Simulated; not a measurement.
# OH2, a composed functional: a self-consistent calculation at fixed positions

Program: an electronic-structure code (development build), plane waves with its own PAW datasets. The system is an isolated atom, molecule or cluster in a periodic box.

## Input

Lengths are in Å, energies in eV and positions fractional. Keys for the starting density, mixing and convergence are left out.

```yaml
crystal:
  lattice:
    - [8.178533, 0.0, 0.0]
    - [0.0, 8.138376, 0.0]
    - [0.0, 0.0, 8.545361]
  atoms:
    - { symbol: O, position: [0.449237224, 0.514863183, 0.524390374] }
    - { symbol: H, position: [0.481629492, 0.451453842, 0.429952743] }
    - { symbol: H, position: [0.550762776, 0.548546158, 0.570047257] }
kpoints:
  mp_grid: { grid: [1, 1, 1], shift: [0.0, 0.0, 0.0] }
magnetization:
  spin_polarized: false
scf:
  occupations: { method: gaussian, width: 0.1685 }
  lower_state_search: "off"
hamiltonian:
  pseudopotentials: { kind: paw }
  xc: { exchange: r2scan, correlation: pbesol }
basis:
  ecutwfc: 500
```

## Result

- Free energy: -602.0004 eV per cell, -200.6668 eV per atom (its zero depends on the PAW datasets)
- Energy extrapolated to zero smearing: -602.0004 eV per cell
- Valence electrons: 8
- k-points at the start of the run: 1
- Spin: not polarised

Electrons near each atom are the smooth valence density's integral over a sphere (radii in Å: O 0.95, H 0.66). The spheres may overlap, only waves up to 11 Å⁻¹ are summed, and the values aren't ionic charges.

| Atom | Electrons |
|---|---|
| O 1 | 5.98 |
| H 2 | 0.99 |
| H 3 | 1.08 |

Long-wave Fourier components of the smooth valence density, as its integral over the cell times exp(-iG·r), in electrons:

| h k l | d, Å | Re | Im |
|---|---|---|---|
| 0 0 1 | 8.545 | -7.44 | 0.96 |
| 1 0 0 | 8.178 | -7.24 | -1.85 |
| 0 1 0 | 8.138 | -7.49 | 0.58 |
| 1 0 1 | 5.909 | 6.94 | 0.89 |
| 1 0 -1 | 5.909 | 6.55 | 2.61 |
| 0 1 1 | 5.893 | 6.79 | -1.47 |
| 0 1 -1 | 5.893 | 7.15 | 0.36 |
| 1 1 0 | 5.769 | 6.90 | 1.23 |
| 1 -1 0 | 5.769 | 6.67 | 2.27 |
| 1 1 1 | 4.781 | -6.45 | -0.34 |
| 1 1 -1 | 4.781 | -6.42 | -1.98 |
| 1 -1 1 | 4.781 | -6.57 | -1.34 |
| 1 -1 -1 | 4.781 | -5.85 | -2.95 |
| 0 0 2 | 4.273 | 6.02 | -1.66 |

This state isn't known to be the ground state.
